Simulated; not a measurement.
# F6BiRb3, r2SCAN: a self-consistent calculation at fixed positions

Program: an electronic-structure code (development build), plane waves with its own PAW datasets. The cell is a known structure type with other elements put in, at an estimated volume. It was generated, and needn't be a real material.

## Input

Lengths are in Å, energies in eV and positions fractional. Keys for the starting density, mixing and convergence are left out.

```yaml
crystal:
  lattice:
    - [0.0, 6.710909, 0.0]
    - [6.710909, 0.0, 0.0]
    - [3.355454, 3.355454, -4.763856]
  atoms:
    - { symbol: F, position: [0.0, 0.29, 0.0] }
    - { symbol: F, position: [0.29, 0.0, 0.0] }
    - { symbol: F, position: [0.0, 0.71, 0.0] }
    - { symbol: F, position: [0.71, 0.0, 0.0] }
    - { symbol: Bi, position: [0.0, 0.0, 0.0] }
    - { symbol: F, position: [0.21, 0.21, 0.58] }
    - { symbol: F, position: [0.79, 0.79, 0.42] }
    - { symbol: Rb, position: [0.5, 0.5, 0.0] }
    - { symbol: Rb, position: [0.75, 0.25, 0.5] }
    - { symbol: Rb, position: [0.25, 0.75, 0.5] }
kpoints:
  mp_grid: { grid: [4, 4, 4], shift: [0.0, 0.0, 0.0] }
magnetization:
  spin_polarized: false
scf:
  occupations: { method: fermi_dirac }
  lower_state_search: "off"
hamiltonian:
  pseudopotentials: { kind: paw }
  xc: r2scan
total_charge: 1
basis:
  ecutwfc: 500
```

## Result

- Free energy: -27115.0044 eV per cell, -2711.5004 eV per atom (its zero depends on the PAW datasets)
- Energy extrapolated to zero smearing: -27114.9543 eV per cell
- Valence electrons: 83
- k-points at the start of the run: 13
- Spin: not polarised

Electrons near each atom are the smooth valence density's integral over a sphere (radii in Å: F 0.96, Bi 1.40, Rb 1.40). The spheres may overlap, only waves up to 11 Å⁻¹ are summed, and the values aren't ionic charges.

| Atom | Electrons |
|---|---|
| F 1 | 6.79 |
| F 2 | 6.79 |
| F 3 | 6.79 |
| F 4 | 6.79 |
| Bi 5 | 13.68 |
| F 6 | 6.76 |
| F 7 | 6.76 |
| Rb 8 | 7.42 |
| Rb 9 | 7.45 |
| Rb 10 | 7.45 |

Long-wave Fourier components of the smooth valence density, as its integral over the cell times exp(-iG·r), in electrons:

| h k l | d, Å | Re | Im |
|---|---|---|---|
| 0 1 0 | 5.487 | 18.2 | 0.00 |
| 1 0 0 | 5.487 | 18.2 | 0.00 |
| 0 1 1 | 5.487 | 18.2 | 0.00 |
| 1 0 1 | 5.487 | 18.2 | 0.00 |
| 0 0 1 | 4.764 | 19.2 | 0.00 |
| 1 1 1 | 4.745 | 11.0 | 0.00 |
| 1 -1 0 | 4.745 | 11.0 | 0.00 |
| 1 1 0 | 3.362 | 6.88 | 0.00 |
| 1 1 2 | 3.362 | 6.88 | 0.00 |
| 1 -1 1 | 3.362 | 6.88 | 0.00 |
| 1 -1 -1 | 3.362 | 6.88 | 0.00 |
| 0 2 1 | 3.356 | 36.2 | 0.00 |
| 2 0 1 | 3.356 | 36.2 | 0.00 |
| 0 1 -1 | 2.871 | 4.23 | 0.00 |

This state isn't known to be the ground state.
